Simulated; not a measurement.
# Eu2Bi4Cu4, r2SCAN: a self-consistent calculation at fixed positions

Program: an electronic-structure code (development build), plane waves with its own PAW datasets. The cell is a slab in vacuum. It was generated, and needn't be a real material.

## Input

Lengths are in Å, energies in eV and positions fractional. Keys for the starting density, mixing and convergence are left out.

```yaml
crystal:
  lattice:
    - [7.716616, 0.0, 0.0]
    - [-0.076387, 4.759871, 0.0]
    - [0.0, 0.0, 15.330434]
  atoms:
    - { symbol: Eu, position: [0.990576, 0.595696, 0.210506] }
    - { symbol: Eu, position: [0.975432, 0.188803, 0.454317] }
    - { symbol: Bi, position: [0.247428, 0.627681, 0.041194] }
    - { symbol: Bi, position: [0.304444, 0.134321, 0.309827] }
    - { symbol: Bi, position: [0.747647, 0.067269, 0.132826] }
    - { symbol: Bi, position: [0.760845, 0.675837, 0.401177] }
    - { symbol: Cu, position: [0.637379, 0.529217, 0.055887] }
    - { symbol: Cu, position: [0.619737, 0.130166, 0.305309] }
    - { symbol: Cu, position: [0.391307, 0.108732, 0.124677] }
    - { symbol: Cu, position: [0.314067, 0.603477, 0.399711] }
kpoints:
  mp_grid: { grid: [3, 4, 1], shift: [0.5, 0.5, 0.0] }
magnetization:
  spin_polarized: false
scf:
  occupations: { method: gaussian, width: 0.075 }
  lower_state_search: standard
hamiltonian:
  pseudopotentials: { kind: paw }
  xc: r2scan
basis:
  ecutwfc: 500
```

## Result

- Free energy: -93711.1054 eV per cell, -9371.1105 eV per atom (its zero depends on the PAW datasets)
- Energy extrapolated to zero smearing: -93711.0859 eV per cell
- Valence electrons: 170
- k-points at the start of the run: 6
- Spin: not polarised

Electrons near each atom are the smooth valence density's integral over a sphere (radii in Å: Eu 1.40, Bi 1.40, Cu 1.40). The spheres may overlap, only waves up to 11 Å⁻¹ are summed, and the values aren't ionic charges.

| Atom | Electrons |
|---|---|
| Eu 1 | 14.61 |
| Eu 2 | 14.69 |
| Bi 3 | 12.77 |
| Bi 4 | 12.97 |
| Bi 5 | 12.91 |
| Bi 6 | 12.98 |
| Cu 7 | 18.14 |
| Cu 8 | 18.37 |
| Cu 9 | 18.18 |
| Cu 10 | 18.19 |

Long-wave Fourier components of the smooth valence density, as its integral over the cell times exp(-iG·r), in electrons:

| h k l | d, Å | Re | Im |
|---|---|---|---|
| 0 0 1 | 15.330 | 4.37 | -106 |
| 1 0 0 | 7.716 | -19.9 | 2.06 |
| 0 0 2 | 7.665 | 9.82 | 2.26 |
| 1 0 1 | 6.892 | -17.4 | 17.3 |
| 1 0 -1 | 6.892 | -22.4 | -13.5 |
| 1 0 2 | 5.438 | 8.52 | 2.99 |
| 1 0 -2 | 5.438 | -5.11 | -7.63 |
| 0 0 3 | 5.110 | 11.8 | -56.9 |
| 0 1 0 | 4.760 | -6.43 | -9.01 |
| 0 1 1 | 4.546 | -17.3 | -3.23 |
| 0 1 -1 | 4.546 | 5.89 | 10.9 |
| 1 0 3 | 4.260 | -29.8 | 10.2 |
| 1 0 -3 | 4.260 | -25.3 | -21.1 |
| 1 -1 0 | 4.080 | -15.6 | -5.18 |

This state isn't known to be the ground state.
